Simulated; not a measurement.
# Ge4Eu2, r2SCAN: a self-consistent calculation at fixed positions

Program: an electronic-structure code (development build), plane waves with its own PAW datasets. The cell is a known structure type with other elements put in, at an estimated volume. It was generated, and needn't be a real material.

## Input

Lengths are in Å, energies in eV and positions fractional. Keys for the starting density, mixing and convergence are left out.

```yaml
crystal:
  lattice:
    - [0.0, 4.73723453, 0.0]
    - [4.73723453, 0.0, 0.0]
    - [2.36861676, 2.36861676, -7.31942]
  atoms:
    - { symbol: Ge, position: [0.41678, 0.41678, 0.16644] }
    - { symbol: Ge, position: [0.16678, 0.66678, 0.66644] }
    - { symbol: Ge, position: [0.33322, 0.83322, 0.33356] }
    - { symbol: Ge, position: [0.58322, 0.58322, 0.83356] }
    - { symbol: Eu, position: [0.0, 0.0, 0.0] }
    - { symbol: Eu, position: [0.75, 0.25, 0.5] }
kpoints:
  mp_grid: { grid: [4, 4, 3], shift: [0.0, 0.0, 0.0] }
magnetization:
  spin_polarized: false
scf:
  occupations: { method: fermi_dirac }
  lower_state_search: standard
hamiltonian:
  pseudopotentials: { kind: paw }
  xc: r2scan
basis:
  ecutwfc: 500
```

## Result

- Free energy: -34759.9923 eV per cell, -5793.3320 eV per atom (its zero depends on the PAW datasets)
- Energy extrapolated to zero smearing: -34759.8413 eV per cell
- Valence electrons: 90
- k-points at the start of the run: 26 (the crystal's symmetry wasn't imposed)
- Spin: not polarised

Electrons near each atom are the smooth valence density's integral over a sphere (radii in Å: Ge 1.40, Eu 1.40). The spheres may overlap, only waves up to 11 Å⁻¹ are summed, and the values aren't ionic charges.

| Atom | Electrons |
|---|---|
| Ge 1 | 12.98 |
| Ge 2 | 12.98 |
| Ge 3 | 12.98 |
| Ge 4 | 12.98 |
| Eu 5 | 14.63 |
| Eu 6 | 14.63 |

Long-wave Fourier components of the smooth valence density, as the integral over the cell of the density times exp(-iG·r), in electrons:

| h k l | d, Å | Re | Im |
|---|---|---|---|
| 0 1 0 | 4.507 | -7.51 | 7.51 |
| 1 0 0 | 4.507 | -7.51 | -7.51 |
| 0 1 1 | 4.507 | -7.51 | -7.51 |
| 1 0 1 | 4.507 | -7.51 | 7.51 |
| 0 0 2 | 3.660 | 0.90 | -0.01 |
| 0 1 -1 | 3.399 | 10.5 | 10.5 |
| 1 0 -1 | 3.399 | 10.5 | -10.5 |
| 0 1 2 | 3.399 | 10.5 | -10.5 |
| 1 0 2 | 3.399 | 10.5 | 10.5 |
| 1 -1 0 | 3.350 | 0.00 | -0.02 |
| 1 1 0 | 3.046 | 39.0 | 0.02 |
| 1 -1 1 | 3.046 | 39.0 | -0.01 |
| 1 -1 -1 | 3.046 | 39.0 | 0.01 |
| 1 1 2 | 3.046 | 39.0 | -0.01 |

This state isn't known to be the ground state. Spin polarisation was switched off, and a magnetic state may lie much lower.
